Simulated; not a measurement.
# Rh2Te2, a composed functional: a self-consistent calculation at fixed positions

Program: an electronic-structure code (development build), plane waves with its own PAW datasets. The cell is a known structure type with other elements put in, at an estimated volume. It was generated, and needn't be a real material.

## Input

Lengths are in Å, energies in eV and positions fractional. Keys for the starting density, mixing and convergence are left out.

```yaml
crystal:
  lattice:
    - [2.202167, 3.814261, 0.0]
    - [-2.202167, 3.814261, 0.0]
    - [0.0, 0.0, 7.142427]
  atoms:
    - { symbol: Rh, position: [0.33333, 0.33334, 0.0] }
    - { symbol: Rh, position: [0.66666, 0.66667, 0.5] }
    - { symbol: Te, position: [0.33333, 0.33334, 0.385] }
    - { symbol: Te, position: [0.66666, 0.66667, 0.885] }
kpoints:
  mp_grid: { grid: [3, 3, 2], shift: [0, 0, 0] }
magnetization:
  spin_polarized: false
scf:
  occupations: { method: fermi_dirac, width: 0.1242 }
hamiltonian:
  pseudopotentials: { kind: paw }
  xc:
    exchange: hjs_pbesol
    correlation: pbesol
    exx: { coeff: 0.226, omega: 0.178 }
basis:
  ecutwfc: 420
```

## Result

The hybrid ran on the mesh above. Its free energy and density were then corrected to a 5×5×3 mesh, by adding the change that a PBEsol run showed between the two meshes.

- Free energy: -26560.9989 eV per cell, -6640.2497 eV per atom (its zero depends on the PAW datasets)
- Valence electrons: 66
- k-points at the start of the run: 6
- Spin: not polarised

Electrons near each atom are the smooth valence density's integral over a sphere (radii in Å: Rh 1.40, Te 1.40). The spheres may overlap, only waves up to 11 Å⁻¹ are summed, and the values aren't ionic charges.

| Atom | Electrons |
|---|---|
| Rh 1 | 16.11 |
| Rh 2 | 16.11 |
| Te 3 | 14.03 |
| Te 4 | 14.03 |

Long-wave Fourier components of the smooth valence density, as its integral over the cell times exp(-iG·r), in electrons:

| h k l | d, Å | Re | Im |
|---|---|---|---|
| 0 1 0 | 3.814 | -23.7 | 0.00 |
| 1 0 0 | 3.814 | -23.7 | 0.00 |
| 1 1 0 | 3.814 | -23.7 | 0.00 |
| 0 0 2 | 3.571 | 27.0 | 21.1 |
| 0 1 1 | 3.365 | -11.7 | -6.97 |
| 0 1 -1 | 3.365 | 11.7 | -6.97 |
| 1 0 1 | 3.365 | -11.7 | -6.97 |
| 1 0 -1 | 3.365 | 11.7 | -6.97 |
| 1 1 1 | 3.365 | 11.7 | 6.97 |
| 1 1 -1 | 3.365 | -11.7 | 6.97 |
| 0 1 2 | 2.607 | -10.4 | -8.10 |
| 0 1 -2 | 2.607 | -10.4 | 8.10 |
| 1 0 2 | 2.607 | -10.4 | -8.10 |
| 1 0 -2 | 2.607 | -10.4 | 8.10 |

This state isn't known to be the ground state.
